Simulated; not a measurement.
# NiKC2, r2SCAN: a self-consistent calculation at fixed positions

Program: an electronic-structure code (development build), plane waves with its own PAW datasets. The cell is a known structure type with other elements put in, then strained and with its atoms displaced. It was generated, and needn't be a real material.

## Input

Lengths are in Å, energies in eV and positions fractional. Keys for the starting density, mixing and convergence are left out.

```yaml
crystal:
  lattice:
    - [-3.801637, -0.027094, -0.085942]
    - [0.055993, -2.36299, 3.124137]
    - [0.090424, 2.487721, 3.217177]
  atoms:
    - { symbol: Ni, position: [0.497604, 0.614953, 0.611546] }
    - { symbol: K, position: [0.005762, 0.003669, 0.99736] }
    - { symbol: C, position: [0.495259, 0.158189, 0.447238] }
    - { symbol: C, position: [0.505815, 0.454376, 0.151457] }
kpoints:
  mp_grid: { grid: [5, 5, 5], shift: [0.5, 0.0, 0.5] }
magnetization:
  spin_polarized: false
scf:
  occupations: { method: methfessel_paxton, width: 0.1169 }
  lower_state_search: "off"
hamiltonian:
  pseudopotentials: { kind: paw }
  xc: r2scan
basis:
  ecutwfc: 500
```

## Result

- Free energy: -7888.3736 eV per cell, -1972.0934 eV per atom (its zero depends on the PAW datasets)
- Energy extrapolated to zero smearing: -7888.3732 eV per cell
- Valence electrons: 35
- k-points at the start of the run: 63
- Spin: not polarised

Electrons near each atom are the smooth valence density's integral over a sphere (radii in Å: Ni 1.38, K 1.40, C 1.06). The spheres may overlap, only waves up to 11 Å⁻¹ are summed, and the values aren't ionic charges.

| Atom | Electrons |
|---|---|
| Ni 1 | 17.72 |
| K 2 | 8.00 |
| C 3 | 3.90 |
| C 4 | 3.89 |

Long-wave Fourier components of the smooth valence density, as its integral over the cell times exp(-iG·r), in electrons:

| h k l | d, Å | Re | Im |
|---|---|---|---|
| 0 0 1 | 3.923 | -6.35 | 6.51 |
| 1 0 0 | 3.798 | -14.6 | -0.42 |
| 0 1 0 | 3.780 | -6.26 | 6.54 |
| 0 1 1 | 3.167 | 3.49 | -10.8 |
| 1 0 -1 | 2.783 | 15.3 | 6.07 |
| 1 -1 0 | 2.702 | 14.9 | 6.26 |
| 1 0 1 | 2.678 | 15.2 | -5.85 |
| 1 1 0 | 2.657 | 14.9 | -6.48 |
| 1 -1 -1 | 2.488 | 5.37 | -10.1 |
| 0 1 -1 | 2.424 | 15.1 | -0.38 |
| 1 1 1 | 2.380 | 4.61 | 9.57 |
| 1 1 -1 | 2.055 | -6.81 | -0.20 |
| 1 -1 1 | 2.031 | -6.92 | -0.35 |
| 0 1 2 | 1.963 | 9.33 | 9.59 |

This state isn't known to be the ground state.
